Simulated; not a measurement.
# O4PbBa2, RPBE with spin-orbit coupling: a self-consistent calculation at fixed positions

Program: an electronic-structure code (development build), plane waves with its own PAW datasets. The cell matches entry 2020363 of the Crystallography Open Database, at 1.017 times its volume per atom.

## Input

Lengths are in Å, energies in eV and positions fractional. Keys for the starting density, mixing and convergence are left out.

```yaml
crystal:
  lattice:
    - [-2.1600775, 2.1600775, 6.6506657]
    - [2.1600775, -2.1600775, 6.6506657]
    - [2.1600775, 2.1600775, -6.6506657]
  atoms:
    - { symbol: O, position: [0.5, 0.0, 0.5] }
    - { symbol: O, position: [0.0, 0.5, 0.5] }
    - { symbol: Pb, position: [0.0, 0.0, 0.0] }
    - { symbol: Ba, position: [0.3554, 0.3554, 0.0] }
    - { symbol: Ba, position: [0.6446, 0.6446, 0.0] }
    - { symbol: O, position: [0.1619, 0.1619, 0.0] }
    - { symbol: O, position: [0.8381, 0.8381, 0.0] }
kpoints:
  mp_grid: { grid: [5, 5, 6], shift: [0.5, 0.5, 0.5] }
magnetization:
  noncollinear: true
  spin_orbit: true
scf:
  occupations: { method: fermi_dirac }
hamiltonian:
  pseudopotentials: { kind: paw_fr }
  xc: rpbe
basis:
  ecutwfc: 420
```

## Result

- Free energy: -26168.2671 eV per cell, -3738.3239 eV per atom (its zero depends on the PAW datasets)
- Energy extrapolated to zero smearing: -26168.2670 eV per cell
- Valence electrons: 58
- k-points at the start of the run: 45
- Spin: spinor wavefunctions, with every site's spin moment under 0.01 μB

Electrons near each atom are the smooth valence density's integral over a sphere (radii in Å: O 0.95, Pb 1.40, Ba 1.40). The spheres may overlap, only waves up to 11 Å⁻¹ are summed, and the values aren't ionic charges.

| Atom | Electrons |
|---|---|
| O 1 | 5.68 |
| O 2 | 5.68 |
| Pb 3 | 12.31 |
| Ba 4 | 7.39 |
| Ba 5 | 7.39 |
| O 6 | 5.60 |
| O 7 | 5.60 |

Long-wave Fourier components of the smooth valence density, as its integral over the cell times exp(-iG·r), in electrons:

| h k l | d, Å | Re | Im |
|---|---|---|---|
| 1 1 -1 | 6.651 | 14.6 | 0.00 |
| 0 1 0 | 4.109 | 8.50 | 0.00 |
| 0 1 -1 | 4.109 | 8.50 | 0.00 |
| 1 0 0 | 4.109 | 8.50 | 0.00 |
| 1 0 -1 | 4.109 | 8.50 | 0.00 |
| 2 2 -2 | 3.325 | 4.67 | 0.00 |
| 1 2 -2 | 3.094 | 5.01 | 0.00 |
| 1 2 -1 | 3.094 | 5.01 | 0.00 |
| 2 1 -2 | 3.094 | 5.01 | 0.00 |
| 2 1 -1 | 3.094 | 5.01 | 0.00 |
| 0 0 1 | 3.055 | 14.8 | 0.00 |
| 1 -1 0 | 3.055 | 14.8 | 0.00 |
| 0 2 -1 | 2.776 | -7.14 | 0.00 |
| 1 1 0 | 2.776 | -7.14 | 0.00 |

This state isn't known to be the ground state.
